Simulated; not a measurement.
# Ni4Si4S2, LC-ωPBE: a self-consistent calculation at fixed positions

Program: an electronic-structure code (development build), plane waves with its own PAW datasets. The cell is a known structure type with other elements put in, at an estimated volume. It was generated, and needn't be a real material.

## Input

Lengths are in Å, energies in eV and positions fractional. Keys for the starting density, mixing and convergence are left out.

```yaml
crystal:
  lattice:
    - [4.49183, 2.776486, 0.0]
    - [4.49183, -2.776486, 0.0]
    - [-0.056715, -2.776486, -5.90058]
  atoms:
    - { symbol: Ni, position: [0.522, 0.5345, 0.8001] }
    - { symbol: Ni, position: [0.1654, 0.2781, 0.6999] }
    - { symbol: Ni, position: [0.478, 0.4655, 0.1999] }
    - { symbol: Ni, position: [0.8346, 0.7219, 0.3001] }
    - { symbol: Si, position: [0.475, 0.845, 0.978] }
    - { symbol: Si, position: [0.677, 0.503, 0.522] }
    - { symbol: Si, position: [0.525, 0.155, 0.022] }
    - { symbol: Si, position: [0.323, 0.497, 0.478] }
    - { symbol: S, position: [0.8697, 0.8803, 0.75] }
    - { symbol: S, position: [0.1303, 0.1197, 0.25] }
kpoints:
  mp_grid: { grid: [3, 3, 2], shift: [0, 0, 0] }
magnetization:
  spin_polarized: false
scf:
  occupations: { method: fermi_dirac }
hamiltonian:
  pseudopotentials: { kind: paw }
  xc: lc_wpbe
basis:
  ecutwfc: 420
```

## Result

The hybrid ran on the mesh above. Its free energy and density were then corrected to a 4×4×3 mesh, by adding the change that a PBE run showed between the two meshes.

- Free energy: -27702.7844 eV per cell, -2770.2784 eV per atom (its zero depends on the PAW datasets)
- Valence electrons: 100
- k-points at the start of the run: 10
- Spin: not polarised

Electrons near each atom are the smooth valence density's integral over a sphere (radii in Å: Ni 1.38, Si 1.40, S 1.32). The spheres may overlap, only waves up to 11 Å⁻¹ are summed, and the values aren't ionic charges.

| Atom | Electrons |
|---|---|
| Ni 1 | 18.21 |
| Ni 2 | 18.21 |
| Ni 3 | 18.21 |
| Ni 4 | 18.21 |
| Si 5 | 4.38 |
| Si 6 | 4.38 |
| Si 7 | 4.38 |
| Si 8 | 4.38 |
| S 9 | 5.08 |
| S 10 | 5.08 |

Long-wave Fourier components of the smooth valence density, as its integral over the cell times exp(-iG·r), in electrons:

| h k l | d, Å | Re | Im |
|---|---|---|---|
| 0 1 0 | 4.393 | -32.0 | 0.00 |
| 1 0 -1 | 4.393 | -32.0 | 0.00 |
| 0 1 1 | 4.378 | 15.8 | 0.00 |
| 1 0 0 | 4.378 | -15.8 | 0.00 |
| 1 1 -1 | 3.591 | 0.95 | 0.00 |
| 1 1 1 | 3.558 | 27.7 | 0.00 |
| 0 1 -1 | 3.030 | -19.7 | 0.00 |
| 1 0 -2 | 3.030 | 19.7 | 0.00 |
| 0 1 2 | 3.015 | 1.19 | 0.00 |
| 1 0 1 | 3.015 | 1.18 | 0.00 |
| 0 0 2 | 2.950 | -44.8 | 0.00 |
| 1 -1 -1 | 2.776 | 18.4 | 0.00 |
| 1 2 0 | 2.577 | -28.6 | 0.00 |
| 2 1 -1 | 2.577 | 28.7 | 0.00 |

This state isn't known to be the ground state.
